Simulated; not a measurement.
# La4Co4O6Se4, PBE +U: a self-consistent calculation at fixed positions

Program: an electronic-structure code (development build), plane waves with its own PAW datasets. The cell matches entry 4103720 of the Crystallography Open Database, at 0.980 times its volume per atom.

## Input

Lengths are in Å, energies in eV and positions fractional. Keys for the starting density, mixing and convergence are left out.

```yaml
crystal:
  lattice:
    - [0.0, 0.0, 18.25807557]
    - [4.03307793, 0.0, 0.0]
    - [0.0, 4.03307793, 0.0]
  atoms:
    - { symbol: La, position: [0.18344, 0.5, 0.5] }
    - { symbol: La, position: [0.68344, 0.0, 0.0] }
    - { symbol: La, position: [0.31656, 0.0, 0.0] }
    - { symbol: La, position: [0.81656, 0.5, 0.5] }
    - { symbol: Co, position: [0.0, 0.5, 0.0] }
    - { symbol: Co, position: [0.5, 0.0, 0.5] }
    - { symbol: Co, position: [0.0, 0.0, 0.5] }
    - { symbol: Co, position: [0.5, 0.5, 0.0] }
    - { symbol: O, position: [0.25, 0.5, 0.0] }
    - { symbol: O, position: [0.75, 0.0, 0.5] }
    - { symbol: O, position: [0.25, 0.0, 0.5] }
    - { symbol: O, position: [0.75, 0.5, 0.0] }
    - { symbol: O, position: [0.0, 0.5, 0.5] }
    - { symbol: O, position: [0.5, 0.0, 0.0] }
    - { symbol: Se, position: [0.09516, 0.0, 0.0] }
    - { symbol: Se, position: [0.59516, 0.5, 0.5] }
    - { symbol: Se, position: [0.40484, 0.5, 0.5] }
    - { symbol: Se, position: [0.90484, 0.0, 0.0] }
kpoints:
  mp_grid: { grid: [1, 5, 5], shift: [0.0, 0.0, 0.0] }
magnetization:
  spin_polarized: true
scf:
  occupations: { method: gaussian, width: 0.0542 }
hamiltonian:
  pseudopotentials: { kind: paw }
  xc: pbe
  hubbard:
    projectors: all-electron-ortho-atomic
    sites: [{ species: Co, l: d, u_eff: 4.97 }]
basis:
  ecutwfc: 420
```

## Result

- Free energy: -70798.7984 eV per cell, -3933.2666 eV per atom (its zero depends on the PAW datasets)
- Energy extrapolated to zero smearing: -70798.7984 eV per cell
- Valence electrons: 212
- k-points at the start of the run: 13 (the crystal's symmetry wasn't imposed)
- Spin: collinear

Electrons near each atom are the smooth valence density's integral over a sphere (radii in Å: La 1.40, Co 1.39, O 0.95, Se 1.40). The spheres may overlap, only waves up to 11 Å⁻¹ are summed, and the values aren't ionic charges. The spin moments are the program's own, from other spheres that don't overlap.

| Atom | Electrons | Spin moment, μB |
|---|---|---|
| La 1 | 8.30 | 0.00 |
| La 2 | 8.30 | 0.00 |
| La 3 | 8.30 | 0.00 |
| La 4 | 8.30 | 0.00 |
| Co 5 | 16.37 | 2.45 |
| Co 6 | 16.37 | -2.45 |
| Co 7 | 16.37 | -2.45 |
| Co 8 | 16.37 | 2.45 |
| O 9 | 5.73 | 0.00 |
| O 10 | 5.73 | 0.00 |
| O 11 | 5.73 | 0.00 |
| O 12 | 5.73 | 0.00 |
| O 13 | 5.74 | 0.00 |
| O 14 | 5.74 | 0.00 |
| Se 15 | 15.17 | 0.00 |
| Se 16 | 15.18 | 0.00 |
| Se 17 | 15.18 | 0.00 |
| Se 18 | 15.17 | 0.00 |

Long-wave Fourier components of the smooth valence density, as its integral over the cell times exp(-iG·r), in electrons:

| h k l | d, Å | Re | Im |
|---|---|---|---|
| 2 0 0 | 9.129 | 49.9 | 0.00 |
| 4 0 0 | 4.564 | 48.8 | 0.00 |
| 1 0 1 | 3.938 | 22.2 | 0.00 |
| 1 0 -1 | 3.938 | 22.2 | 0.00 |
| 1 1 0 | 3.938 | 22.2 | 0.00 |
| 1 -1 0 | 3.938 | 22.2 | 0.00 |
| 3 0 1 | 3.362 | -1.58 | 0.00 |
| 3 0 -1 | 3.362 | -1.58 | 0.00 |
| 3 1 0 | 3.362 | -1.58 | 0.00 |
| 3 -1 0 | 3.362 | -1.58 | 0.00 |
| 6 0 0 | 3.043 | 14.4 | 0.00 |
| 0 1 1 | 2.852 | -0.38 | 0.00 |
| 0 1 -1 | 2.852 | -0.38 | 0.00 |
| 2 1 1 | 2.722 | -16.0 | 0.00 |

This state isn't known to be the ground state.
